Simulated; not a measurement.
# Al2HgS4, PBE: a self-consistent calculation at fixed positions

Program: an electronic-structure code (development build), plane waves with its own PAW datasets. The cell matches entry 1537365 of the Crystallography Open Database, at 0.991 times its volume per atom.

## Input

Lengths are in Å, energies in eV and positions fractional. Keys for the starting density, mixing and convergence are left out.

```yaml
crystal:
  lattice:
    - [0.0, 5.471205, 0.0]
    - [5.471205, 0.0, 0.0]
    - [2.735602, 2.735602, -5.1143]
  atoms:
    - { symbol: Al, position: [0.5, 0.5, 0.0] }
    - { symbol: Hg, position: [0.0, 0.0, 0.0] }
    - { symbol: Al, position: [0.75, 0.25, 0.5] }
    - { symbol: S, position: [0.397, 0.417, 0.726] }
    - { symbol: S, position: [0.583, 0.123, 0.274] }
    - { symbol: S, position: [0.877, 0.857, 0.726] }
    - { symbol: S, position: [0.143, 0.603, 0.274] }
kpoints:
  mp_grid: { grid: [4, 4, 4], shift: [0.0, 0.0, 0.0] }
magnetization:
  spin_polarized: false
scf:
  occupations: { method: gaussian, width: 0.0752 }
  lower_state_search: "off"
hamiltonian:
  pseudopotentials: { kind: paw }
  xc: pbe
basis:
  ecutwfc: 420
```

## Result

- Free energy: -18502.3404 eV per cell, -2643.1915 eV per atom (its zero depends on the PAW datasets)
- Energy extrapolated to zero smearing: -18502.3404 eV per cell
- Valence electrons: 50
- k-points at the start of the run: 14
- Spin: not polarised

Electrons near each atom are the smooth valence density's integral over a sphere (radii in Å: Al 1.40, Hg 1.40, S 1.32). The spheres may overlap, only waves up to 11 Å⁻¹ are summed, and the values aren't ionic charges.

| Atom | Electrons |
|---|---|
| Al 1 | 2.49 |
| Hg 2 | 18.65 |
| Al 3 | 2.28 |
| S 4 | 5.43 |
| S 5 | 5.43 |
| S 6 | 5.43 |
| S 7 | 5.43 |

Long-wave Fourier components of the smooth valence density, as its integral over the cell times exp(-iG·r), in electrons:

| h k l | d, Å | Re | Im |
|---|---|---|---|
| 0 0 1 | 5.114 | 13.9 | 0.00 |
| 0 1 0 | 4.824 | 13.4 | -0.60 |
| 0 1 1 | 4.824 | 13.4 | 0.60 |
| 1 0 0 | 4.824 | 13.4 | 0.60 |
| 1 0 1 | 4.824 | 13.4 | -0.60 |
| 1 1 1 | 3.869 | 14.9 | 0.00 |
| 1 -1 0 | 3.869 | 14.9 | 0.00 |
| 1 1 0 | 3.085 | 13.8 | 10.8 |
| 1 1 2 | 3.085 | 13.8 | -10.8 |
| 1 -1 1 | 3.085 | 13.8 | 10.8 |
| 1 -1 -1 | 3.085 | 13.8 | -10.8 |
| 0 1 2 | 2.894 | 12.8 | -0.58 |
| 0 1 -1 | 2.894 | 12.8 | 0.58 |
| 1 0 2 | 2.894 | 12.8 | 0.58 |

This state isn't known to be the ground state.
